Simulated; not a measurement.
# Rb3BH4Li2S2, r2SCAN: a self-consistent calculation at fixed positions

Program: an electronic-structure code (development build), plane waves with its own PAW datasets. The cell is a stack of two films. It was generated, and needn't be a real material.

## Input

Lengths are in Å, energies in eV and positions fractional. Keys for the starting density, mixing and convergence are left out.

```yaml
crystal:
  lattice:
    - [4.079248, 0.003963, 0.019519]
    - [0.087557, 5.048041, 0.036025]
    - [0.051383, 0.077773, 10.724317]
  atoms:
    - { symbol: Rb, position: [0.36862, 0.81244, 0.101023] }
    - { symbol: B, position: [0.846114, 0.294733, 0.094757] }
    - { symbol: H, position: [0.818682, 0.086853, 0.079372] }
    - { symbol: H, position: [0.863519, 0.336387, 0.207766] }
    - { symbol: H, position: [0.586874, 0.40797, 0.049881] }
    - { symbol: H, position: [0.091172, 0.391284, 0.057736] }
    - { symbol: Li, position: [0.151743, 0.436001, 0.611571] }
    - { symbol: Li, position: [0.651621, 0.950412, 0.620382] }
    - { symbol: S, position: [0.131346, 0.957909, 0.744465] }
    - { symbol: S, position: [0.674184, 0.437079, 0.500267] }
    - { symbol: Rb, position: [0.140158, 0.943083, 0.395292] }
    - { symbol: Rb, position: [0.632288, 0.474948, 0.847771] }
kpoints:
  mp_grid: { grid: [5, 4, 2], shift: [0.5, 0.0, 0.5] }
magnetization:
  spin_polarized: false
scf:
  occupations: { method: fermi_dirac }
  lower_state_search: "off"
hamiltonian:
  pseudopotentials: { kind: paw }
  xc: r2scan
basis:
  ecutwfc: 500
```

## Result

- Free energy: -12284.6652 eV per cell, -1023.7221 eV per atom (its zero depends on the PAW datasets)
- Energy extrapolated to zero smearing: -12284.6652 eV per cell
- Valence electrons: 52
- k-points at the start of the run: 20
- Spin: not polarised

Electrons near each atom are the smooth valence density's integral over a sphere (radii in Å: Rb 1.40, B 1.15, H 0.66, Li 1.40, S 1.32). The spheres may overlap, only waves up to 11 Å⁻¹ are summed, and the values aren't ionic charges.

| Atom | Electrons |
|---|---|
| Rb 1 | 7.50 |
| B 2 | 3.74 |
| H 3 | 0.92 |
| H 4 | 0.76 |
| H 5 | 0.79 |
| H 6 | 0.82 |
| Li 7 | 2.80 |
| Li 8 | 2.72 |
| S 9 | 5.29 |
| S 10 | 5.32 |
| Rb 11 | 7.47 |
| Rb 12 | 7.52 |

Long-wave Fourier components of the smooth valence density, as its integral over the cell times exp(-iG·r), in electrons:

| h k l | d, Å | Re | Im |
|---|---|---|---|
| 0 0 1 | 10.723 | -0.03 | 2.79 |
| 0 0 2 | 5.362 | 4.01 | -3.21 |
| 0 1 0 | 5.048 | 0.51 | 1.73 |
| 0 1 1 | 4.592 | -1.59 | -3.59 |
| 0 1 -1 | 4.542 | -5.11 | 5.10 |
| 1 0 0 | 4.078 | -1.08 | -0.56 |
| 1 0 1 | 3.824 | -8.31 | -0.38 |
| 1 0 -1 | 3.800 | -1.20 | 3.02 |
| 0 1 2 | 3.702 | -3.68 | -2.84 |
| 0 1 -2 | 3.649 | -4.55 | 0.05 |
| 0 0 3 | 3.574 | -5.47 | -11.7 |
| 1 0 2 | 3.261 | -3.47 | 3.53 |
| 1 0 -2 | 3.232 | -1.40 | 0.82 |
| 1 1 0 | 3.201 | 13.0 | -12.2 |

This state isn't known to be the ground state.
